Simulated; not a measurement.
# Cu2Si2SrP, r2SCAN: a self-consistent calculation at fixed positions

Program: an electronic-structure code (development build), plane waves with its own PAW datasets. The cell is a crystal's, with a point defect. It was generated, and needn't be a real material.

## Input

Lengths are in Å, energies in eV and positions fractional. Keys for the starting density, mixing and convergence are left out.

```yaml
crystal:
  lattice:
    - [0.043024, 4.476222, -0.062435]
    - [4.460887, 0.043024, 0.052379]
    - [2.1896, 2.33395, -5.437874]
  atoms:
    - { symbol: Cu, position: [0.771171, 0.296496, 0.476268] }
    - { symbol: Cu, position: [0.238528, 0.748216, 0.494928] }
    - { symbol: Si, position: [0.363791, 0.372662, 0.24584] }
    - { symbol: Si, position: [0.620644, 0.588908, 0.784161] }
    - { symbol: Sr, position: [0.01318, 0.003753, 0.98579] }
    - { symbol: P, position: [0.257149, 0.303735, 0.550759] }
kpoints:
  mp_grid: { grid: [5, 4, 4], shift: [0.0, 0.0, 0.5] }
magnetization:
  spin_polarized: false
scf:
  occupations: { method: methfessel_paxton, width: 0.0133 }
  lower_state_search: "off"
hamiltonian:
  pseudopotentials: { kind: paw }
  xc: r2scan
basis:
  ecutwfc: 500
```

## Result

- Free energy: -18849.0620 eV per cell, -3141.5103 eV per atom (its zero depends on the PAW datasets)
- Energy extrapolated to zero smearing: -18849.0620 eV per cell
- Valence electrons: 61
- k-points at the start of the run: 40
- Spin: not polarised

Electrons near each atom are the smooth valence density's integral over a sphere (radii in Å: Cu 1.40, Si 1.40, Sr 1.40, P 1.39). The spheres may overlap, only waves up to 11 Å⁻¹ are summed, and the values aren't ionic charges.

| Atom | Electrons |
|---|---|
| Cu 1 | 18.77 |
| Cu 2 | 18.98 |
| Si 3 | 4.27 |
| Si 4 | 3.16 |
| Sr 5 | 8.20 |
| P 6 | 6.28 |

Long-wave Fourier components of the smooth valence density, as its integral over the cell times exp(-iG·r), in electrons:

| h k l | d, Å | Re | Im |
|---|---|---|---|
| 0 0 1 | 5.430 | -29.8 | -1.28 |
| 1 0 1 | 4.178 | 2.67 | 2.93 |
| 0 1 0 | 4.160 | -2.76 | -2.75 |
| 1 0 0 | 4.097 | 6.66 | -3.76 |
| 0 1 1 | 4.091 | 8.16 | 2.58 |
| 1 1 1 | 3.190 | -20.1 | 1.06 |
| 1 -1 0 | 3.128 | -20.3 | -3.10 |
| 1 0 2 | 2.854 | 3.79 | -1.05 |
| 0 1 -1 | 2.844 | 11.2 | 0.00 |
| 0 1 2 | 2.779 | 2.87 | -0.35 |
| 1 0 -1 | 2.777 | 0.35 | 1.51 |
| 1 1 2 | 2.754 | 31.2 | 1.89 |
| 1 -1 1 | 2.754 | 30.2 | 5.52 |
| 1 1 0 | 2.747 | 29.4 | -4.31 |

This state isn't known to be the ground state.
